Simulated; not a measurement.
# Y6Ga8Cl2, PBE: a self-consistent calculation at fixed positions

Program: an electronic-structure code (development build), plane waves with its own PAW datasets. The cell is a known structure type with other elements put in, at an estimated volume. It was generated, and needn't be a real material.

## Input

Lengths are in Å, energies in eV and positions fractional. Keys for the starting density, mixing and convergence are left out.

```yaml
crystal:
  lattice:
    - [-4.000374, 4.000374, 5.537294]
    - [4.000374, -4.000374, 5.537294]
    - [4.000374, 4.000374, -5.537294]
  atoms:
    - { symbol: "Y", position: [0.25, 0.25, 0.0] }
    - { symbol: "Y", position: [0.75, 0.75, 0.0] }
    - { symbol: "Y", position: [0.66085, 0.83915, 0.5] }
    - { symbol: "Y", position: [0.83915, 0.33915, 0.1783] }
    - { symbol: "Y", position: [0.33915, 0.16085, 0.5] }
    - { symbol: "Y", position: [0.16085, 0.66085, 0.8217] }
    - { symbol: Ga, position: [0.34153, 0.55477, 0.5] }
    - { symbol: Ga, position: [0.55477, 0.05477, 0.21324] }
    - { symbol: Ga, position: [0.05477, 0.84153, 0.5] }
    - { symbol: Ga, position: [0.84153, 0.34153, 0.78676] }
    - { symbol: Ga, position: [0.15847, 0.65847, 0.21324] }
    - { symbol: Ga, position: [0.94523, 0.15847, 0.5] }
    - { symbol: Ga, position: [0.44523, 0.94523, 0.78676] }
    - { symbol: Ga, position: [0.65847, 0.44523, 0.5] }
    - { symbol: Cl, position: [0.0, 0.0, 0.0] }
    - { symbol: Cl, position: [0.5, 0.5, 0.0] }
kpoints:
  mp_grid: { grid: [3, 3, 3], shift: [0.0, 0.0, 0.0] }
magnetization:
  spin_polarized: false
scf:
  occupations: { method: fermi_dirac }
  lower_state_search: "off"
hamiltonian:
  pseudopotentials: { kind: paw }
  xc: pbe
basis:
  ecutwfc: 420
```

## Result

- Free energy: -55529.7282 eV per cell, -3470.6080 eV per atom (its zero depends on the PAW datasets)
- Energy extrapolated to zero smearing: -55529.6372 eV per cell
- Valence electrons: 184
- k-points at the start of the run: 6
- Spin: not polarised

Electrons near each atom are the smooth valence density's integral over a sphere (radii in Å: Y 1.40, Ga 1.40, Cl 1.28). The spheres may overlap, only waves up to 11 Å⁻¹ are summed, and the values aren't ionic charges.

| Atom | Electrons |
|---|---|
| Y 1 | 8.90 |
| Y 2 | 8.90 |
| Y 3 | 8.80 |
| Y 4 | 8.80 |
| Y 5 | 8.80 |
| Y 6 | 8.80 |
| Ga 7 | 12.14 |
| Ga 8 | 12.14 |
| Ga 9 | 12.14 |
| Ga 10 | 12.14 |
| Ga 11 | 12.14 |
| Ga 12 | 12.14 |
| Ga 13 | 12.14 |
| Ga 14 | 12.14 |
| Cl 15 | 6.28 |
| Cl 16 | 6.28 |

Long-wave Fourier components of the smooth valence density, as its integral over the cell times exp(-iG·r), in electrons:

| h k l | d, Å | Re | Im |
|---|---|---|---|
| 0 0 1 | 5.657 | -17.0 | 0.00 |
| 1 -1 0 | 5.657 | -17.0 | 0.00 |
| 1 1 -1 | 5.537 | -45.2 | 0.00 |
| 1 -1 1 | 4.000 | -8.15 | 0.00 |
| 1 -1 -1 | 4.000 | -8.15 | 0.00 |
| 0 2 -1 | 3.957 | 13.1 | 0.00 |
| 1 1 0 | 3.957 | 13.1 | 0.00 |
| 1 1 -2 | 3.957 | 13.1 | 0.00 |
| 2 0 -1 | 3.957 | 13.1 | 0.00 |
| 0 1 1 | 3.405 | 1.03 | 0.00 |
| 0 1 -2 | 3.405 | -1.03 | 0.00 |
| 1 0 1 | 3.405 | -1.03 | 0.00 |
| 1 0 -2 | 3.405 | 1.03 | 0.00 |
| 1 -2 0 | 3.405 | -1.03 | 0.00 |

This state isn't known to be the ground state.
